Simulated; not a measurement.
# U2P2, PBE +U: a self-consistent calculation at fixed positions

Program: an electronic-structure code (development build), plane waves with its own PAW datasets. The cell is a known structure type with other elements put in, at an estimated volume. It was generated, and needn't be a real material.

## Input

Lengths are in Å, energies in eV and positions fractional. Keys for the starting density, mixing and convergence are left out.

```yaml
crystal:
  lattice:
    - [5.87263736, 2.93631868, 2.93631868]
    - [2.93631868, 5.87263736, 2.93631868]
    - [2.93631868, 2.93631868, 5.87263736]
  atoms:
    - { symbol: U, position: [0.0, 0.0, 0.0], spin: 3.0 }
    - { symbol: U, position: [0.5, 0.5, 0.5], spin: 3.0 }
    - { symbol: P, position: [0.25, 0.25, 0.25] }
    - { symbol: P, position: [0.75, 0.75, 0.75] }
kpoints:
  mp_grid: { grid: [5, 5, 5], shift: [0.5, 0.5, 0.5] }
magnetization:
  spin_polarized: true
scf:
  occupations: { method: fermi_dirac, width: 0.0101 }
hamiltonian:
  pseudopotentials: { kind: paw }
  xc: pbe
  hubbard:
    projectors: all-electron-ortho-atomic
    sites: [{ species: U, l: f, u_eff: 4.21 }]
basis:
  ecutwfc: 420
```

## Result

- Free energy: -29693.2042 eV per cell, -7423.3011 eV per atom (its zero depends on the PAW datasets)
- Energy extrapolated to zero smearing: -29693.2042 eV per cell
- Valence electrons: 38
- k-points at the start of the run: 63 (the crystal's symmetry wasn't imposed)
- Spin: collinear
- Total spin moment of the cell: about 5.8 μB

Electrons near each atom are the smooth valence density's integral over a sphere (radii in Å: U 1.40, P 1.39). The spheres may overlap, only waves up to 11 Å⁻¹ are summed, and the values aren't ionic charges. The spin moments are the program's own, from other spheres that don't overlap.

| Atom | Electrons | Spin moment, μB |
|---|---|---|
| U 1 | 10.88 | 2.62 |
| U 2 | 10.88 | 2.62 |
| P 3 | 4.64 | -0.11 |
| P 4 | 4.64 | -0.11 |

Long-wave Fourier components of the smooth valence density, as the integral over the cell of the density times exp(-iG·r), in electrons:

| h k l | d, Å | Re | Im |
|---|---|---|---|
| 1 0 1 | 3.391 | 8.58 | 0.00 |
| 0 1 1 | 3.391 | 8.58 | 0.00 |
| 1 1 0 | 3.391 | 8.58 | 0.00 |
| 2 2 2 | 3.391 | 8.58 | 0.00 |
| 1 1 2 | 2.936 | 14.2 | 0.00 |
| 2 1 1 | 2.936 | 14.2 | 0.00 |
| 1 2 1 | 2.936 | 14.2 | 0.00 |
| 0 1 -1 | 2.076 | 5.68 | 0.00 |
| 1 0 -1 | 2.076 | 5.68 | 0.00 |
| 1 -1 0 | 2.076 | 5.68 | 0.00 |
| 3 2 3 | 2.076 | 5.68 | 0.00 |
| 2 3 3 | 2.076 | 5.68 | 0.00 |
| 3 3 2 | 2.076 | 5.68 | 0.00 |
| 0 0 2 | 1.771 | 2.75 | 0.00 |

This state isn't known to be the ground state. An open f shell has many self-consistent states, and a run often ends in a higher one.
